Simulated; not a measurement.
# Au6Ge2La2, a composed functional: a self-consistent calculation at fixed positions

Program: an electronic-structure code (development build), plane waves with its own PAW datasets. The cell is a known structure type with other elements put in, then strained and with its atoms displaced. It was generated, and needn't be a real material.

## Input

Lengths are in Å, energies in eV and positions fractional. Keys for the starting density, mixing and convergence are left out.

```yaml
crystal:
  lattice:
    - [6.317618, -0.150908, -0.085576]
    - [-0.150908, 6.463644, 0.024274]
    - [-0.074942, 0.021257, 5.691576]
  atoms:
    - { symbol: Au, position: [0.009463, 0.51135, 0.523701] }
    - { symbol: Au, position: [0.011393, 0.004277, 0.506934] }
    - { symbol: Au, position: [0.539672, 0.997782, 0.507649] }
    - { symbol: Au, position: [0.516168, 0.480871, 0.518635] }
    - { symbol: Au, position: [0.247746, 0.249485, 0.845561] }
    - { symbol: Au, position: [0.760818, 0.750954, 0.186019] }
    - { symbol: Ge, position: [0.252327, 0.247438, 0.269326] }
    - { symbol: Ge, position: [0.758299, 0.776731, 0.730404] }
    - { symbol: La, position: [0.247128, 0.746594, 0.001296] }
    - { symbol: La, position: [0.744676, 0.265628, 0.990226] }
kpoints:
  mp_grid: { grid: [3, 3, 3], shift: [0.5, 0.0, 0.0] }
magnetization:
  spin_polarized: false
scf:
  occupations: { method: cold, width: 0.0111 }
  lower_state_search: "off"
hamiltonian:
  pseudopotentials: { kind: paw }
  xc: { exchange: r2scan, correlation: pbe }
basis:
  ecutwfc: 500
```

## Result

- Free energy: -100107.8731 eV per cell, -10010.7873 eV per atom (its zero depends on the PAW datasets)
- Energy extrapolated to zero smearing: -100107.8731 eV per cell
- Valence electrons: 164
- k-points at the start of the run: 14
- Spin: not polarised

Electrons near each atom are the smooth valence density's integral over a sphere (radii in Å: Au 1.40, Ge 1.40, La 1.40). The spheres may overlap, only waves up to 11 Å⁻¹ are summed, and the values aren't ionic charges.

| Atom | Electrons |
|---|---|
| Au 1 | 17.81 |
| Au 2 | 17.93 |
| Au 3 | 17.88 |
| Au 4 | 17.85 |
| Au 5 | 17.94 |
| Au 6 | 17.90 |
| Ge 7 | 13.09 |
| Ge 8 | 13.21 |
| La 9 | 8.02 |
| La 10 | 8.03 |

Long-wave Fourier components of the smooth valence density, as its integral over the cell times exp(-iG·r), in electrons:

| h k l | d, Å | Re | Im |
|---|---|---|---|
| 0 1 0 | 6.458 | 1.62 | -1.20 |
| 1 0 0 | 6.311 | 2.28 | 3.62 |
| 0 0 1 | 5.690 | -37.1 | 4.74 |
| 1 -1 0 | 4.624 | 40.8 | -0.94 |
| 1 1 0 | 4.411 | -39.6 | 7.48 |
| 0 1 1 | 4.283 | 2.61 | -2.56 |
| 1 0 -1 | 4.283 | -2.70 | -6.24 |
| 0 1 -1 | 4.255 | -5.16 | -0.69 |
| 1 0 1 | 4.171 | 2.50 | -5.35 |
| 1 -1 -1 | 3.631 | 2.18 | 1.32 |
| 1 -1 1 | 3.547 | -1.97 | -2.96 |
| 1 1 -1 | 3.510 | 0.67 | -5.20 |
| 1 1 1 | 3.463 | -2.55 | -2.51 |
| 0 2 0 | 3.229 | -3.55 | 4.61 |

This state isn't known to be the ground state.
